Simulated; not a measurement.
# CaAl2Ge2, PBE: a self-consistent calculation at fixed positions

Program: an electronic-structure code (development build), plane waves with its own PAW datasets. The cell is strained, with displaced atoms. It was generated, and needn't be a real material.

## Input

Lengths are in Å, energies in eV and positions fractional. Keys for the starting density, mixing and convergence are left out.

```yaml
crystal:
  lattice:
    - [4.120164, 0.037127, -0.161587]
    - [-2.027929, 3.64707, 0.043771]
    - [-0.277703, -0.07347, 7.219928]
  atoms:
    - { symbol: Ca, position: [0.97801, 0.982063, 0.007435] }
    - { symbol: Al, position: [0.319722, 0.655233, 0.635621] }
    - { symbol: Al, position: [0.683865, 0.337323, 0.380797] }
    - { symbol: Ge, position: [0.321249, 0.665467, 0.265569] }
    - { symbol: Ge, position: [0.703127, 0.345285, 0.730081] }
kpoints:
  mp_grid: { grid: [5, 5, 3], shift: [0.5, 0.0, 0.0] }
magnetization:
  spin_polarized: false
scf:
  occupations: { method: fermi_dirac }
  lower_state_search: "off"
hamiltonian:
  pseudopotentials: { kind: paw }
  xc: pbe
basis:
  ecutwfc: 420
```

## Result

- Free energy: -11483.5424 eV per cell, -2296.7085 eV per atom (its zero depends on the PAW datasets)
- Energy extrapolated to zero smearing: -11483.5324 eV per cell
- Valence electrons: 44
- k-points at the start of the run: 38
- Spin: not polarised

Electrons near each atom are the smooth valence density's integral over a sphere (radii in Å: Ca 1.40, Al 1.40, Ge 1.40). The spheres may overlap, only waves up to 11 Å⁻¹ are summed, and the values aren't ionic charges.

| Atom | Electrons |
|---|---|
| Ca 1 | 8.45 |
| Al 2 | 2.17 |
| Al 3 | 2.19 |
| Ge 4 | 13.18 |
| Ge 5 | 13.25 |

Long-wave Fourier components of the smooth valence density, as its integral over the cell times exp(-iG·r), in electrons:

| h k l | d, Å | Re | Im |
|---|---|---|---|
| 0 0 1 | 7.202 | 2.70 | -0.30 |
| 0 1 0 | 3.665 | -6.20 | 1.10 |
| 1 0 0 | 3.611 | -2.14 | 1.52 |
| 0 0 2 | 3.601 | -14.6 | -1.16 |
| 1 -1 0 | 3.560 | -7.26 | 0.73 |
| 1 0 -1 | 3.333 | 25.4 | -0.71 |
| 0 1 -1 | 3.292 | -8.69 | 1.84 |
| 1 -1 -1 | 3.267 | -7.68 | 1.32 |
| 0 1 1 | 3.241 | 23.9 | 0.03 |
| 1 0 1 | 3.132 | -10.8 | 1.57 |
| 1 -1 1 | 3.121 | 22.7 | -0.60 |
| 1 0 -2 | 2.655 | 8.00 | 0.91 |
| 1 -1 -2 | 2.608 | 18.0 | -0.38 |
| 0 1 -2 | 2.594 | 17.0 | 0.19 |

This state isn't known to be the ground state.
